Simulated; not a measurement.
# Mg2Na2Sb2, PBE: a self-consistent calculation at fixed positions

Program: an electronic-structure code (development build), plane waves with its own PAW datasets. The cell is strained, with displaced atoms. It was generated, and needn't be a real material.

## Input

Lengths are in Å, energies in eV and positions fractional. Keys for the starting density, mixing and convergence are left out.

```yaml
crystal:
  lattice:
    - [4.626569, 0.010819, 0.003149]
    - [0.010819, 4.603271, 0.001061]
    - [0.00517, 0.001742, 7.596961]
  atoms:
    - { symbol: Mg, position: [0.008855, 0.00903, 0.010171] }
    - { symbol: Mg, position: [0.49044, 0.505869, 0.995709] }
    - { symbol: Na, position: [0.477375, 0.990849, 0.618397] }
    - { symbol: Na, position: [0.997198, 0.501107, 0.371581] }
    - { symbol: Sb, position: [0.445419, 0.00773, 0.223128] }
    - { symbol: Sb, position: [0.002611, 0.488495, 0.803583] }
kpoints:
  mp_grid: { grid: [4, 4, 3], shift: [0.0, 0.5, 0.0] }
magnetization:
  spin_polarized: false
scf:
  occupations: { method: fermi_dirac }
  lower_state_search: "off"
hamiltonian:
  pseudopotentials: { kind: paw }
  xc: pbe
basis:
  ecutwfc: 420
```

## Result

- Free energy: -19792.0894 eV per cell, -3298.6816 eV per atom (its zero depends on the PAW datasets)
- Energy extrapolated to zero smearing: -19792.0892 eV per cell
- Valence electrons: 68
- k-points at the start of the run: 24
- Spin: not polarised

Electrons near each atom are the smooth valence density's integral over a sphere (radii in Å: Mg 1.40, Na 1.40, Sb 1.40). The spheres may overlap, only waves up to 11 Å⁻¹ are summed, and the values aren't ionic charges.

| Atom | Electrons |
|---|---|
| Mg 1 | 9.07 |
| Mg 2 | 9.02 |
| Na 3 | 8.21 |
| Na 4 | 8.21 |
| Sb 5 | 13.28 |
| Sb 6 | 13.30 |

Long-wave Fourier components of the smooth valence density, as the integral over the cell of the density times exp(-iG·r), in electrons:

| h k l | d, Å | Re | Im |
|---|---|---|---|
| 0 0 1 | 7.597 | 13.4 | -1.32 |
| 1 0 0 | 4.627 | 0.78 | -6.12 |
| 0 1 0 | 4.603 | -0.01 | -1.11 |
| 1 0 1 | 3.954 | -0.55 | 8.65 |
| 1 0 -1 | 3.949 | 4.83 | -10.5 |
| 0 1 1 | 3.938 | -2.16 | -12.4 |
| 0 1 -1 | 3.936 | -2.04 | 10.6 |
| 0 0 2 | 3.799 | -2.60 | 2.56 |
| 1 1 0 | 3.271 | -17.6 | -5.41 |
| 1 -1 0 | 3.256 | -17.3 | -2.82 |
| 1 1 1 | 3.006 | 17.8 | -0.09 |
| 1 1 -1 | 3.003 | 20.4 | -0.36 |
| 1 -1 1 | 2.993 | 15.4 | 0.69 |
| 1 -1 -1 | 2.992 | 23.1 | 1.11 |

This state isn't known to be the ground state.
